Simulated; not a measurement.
# Te3SePt4, PBE: a self-consistent calculation at fixed positions

Program: an electronic-structure code (development build), plane waves with its own PAW datasets. The cell is a crystal's, with a point defect. It was generated, and needn't be a real material.

## Input

Lengths are in Å, energies in eV and positions fractional. Keys for the starting density, mixing and convergence are left out.

```yaml
crystal:
  lattice:
    - [3.420302, 5.897759, -0.024633]
    - [3.381324, -1.943407, 0.024932]
    - [-1.142333, 1.996342, -6.624773]
  atoms:
    - { symbol: Te, position: [0.316796, 0.596278, 0.706167] }
    - { symbol: Te, position: [0.792579, 0.09039, 0.695367] }
    - { symbol: Se, position: [0.201107, 0.934891, 0.305311] }
    - { symbol: Te, position: [0.715604, 0.400506, 0.274841] }
    - { symbol: Pt, position: [0.416171, 0.189992, 0.87705] }
    - { symbol: Pt, position: [0.934435, 0.710788, 0.88381] }
    - { symbol: Pt, position: [0.086007, 0.305485, 0.096376] }
    - { symbol: Pt, position: [0.559554, 0.844695, 0.122146] }
kpoints:
  mp_grid: { grid: [3, 5, 3], shift: [0.0, 0.0, 0.5] }
magnetization:
  spin_polarized: false
scf:
  occupations: { method: fermi_dirac }
  lower_state_search: "off"
hamiltonian:
  pseudopotentials: { kind: paw }
  xc: pbe
basis:
  ecutwfc: 420
```

## Result

- Free energy: -76502.5487 eV per cell, -9562.8186 eV per atom (its zero depends on the PAW datasets)
- Energy extrapolated to zero smearing: -76502.4847 eV per cell
- Valence electrons: 136
- k-points at the start of the run: 23
- Spin: not polarised

Electrons near each atom are the smooth valence density's integral over a sphere (radii in Å: Te 1.40, Se 1.40, Pt 1.40). The spheres may overlap, only waves up to 11 Å⁻¹ are summed, and the values aren't ionic charges.

| Atom | Electrons |
|---|---|
| Te 1 | 14.32 |
| Te 2 | 14.15 |
| Se 3 | 14.95 |
| Te 4 | 14.22 |
| Pt 5 | 17.41 |
| Pt 6 | 17.10 |
| Pt 7 | 17.13 |
| Pt 8 | 17.13 |

Long-wave Fourier components of the smooth valence density, as its integral over the cell times exp(-iG·r), in electrons:

| h k l | d, Å | Re | Im |
|---|---|---|---|
| 1 0 0 | 6.711 | -0.91 | -3.52 |
| 0 0 1 | 6.608 | 32.6 | 0.77 |
| 1 0 1 | 5.189 | 1.24 | -2.31 |
| 1 0 -1 | 4.341 | 0.58 | -1.04 |
| 0 1 -1 | 3.753 | 1.24 | 1.07 |
| 0 1 0 | 3.728 | 6.94 | -2.16 |
| 2 0 0 | 3.355 | -5.95 | 2.33 |
| 1 -1 1 | 3.339 | -2.78 | 3.67 |
| 1 1 0 | 3.338 | -4.25 | -0.81 |
| 0 0 2 | 3.304 | -28.7 | -0.51 |
| 2 0 1 | 3.231 | -16.4 | 2.02 |
| 1 1 -1 | 3.215 | 11.1 | 0.08 |
| 1 0 2 | 3.196 | 9.94 | 1.81 |
| 1 -1 0 | 3.184 | -6.53 | -1.38 |

This state isn't known to be the ground state.
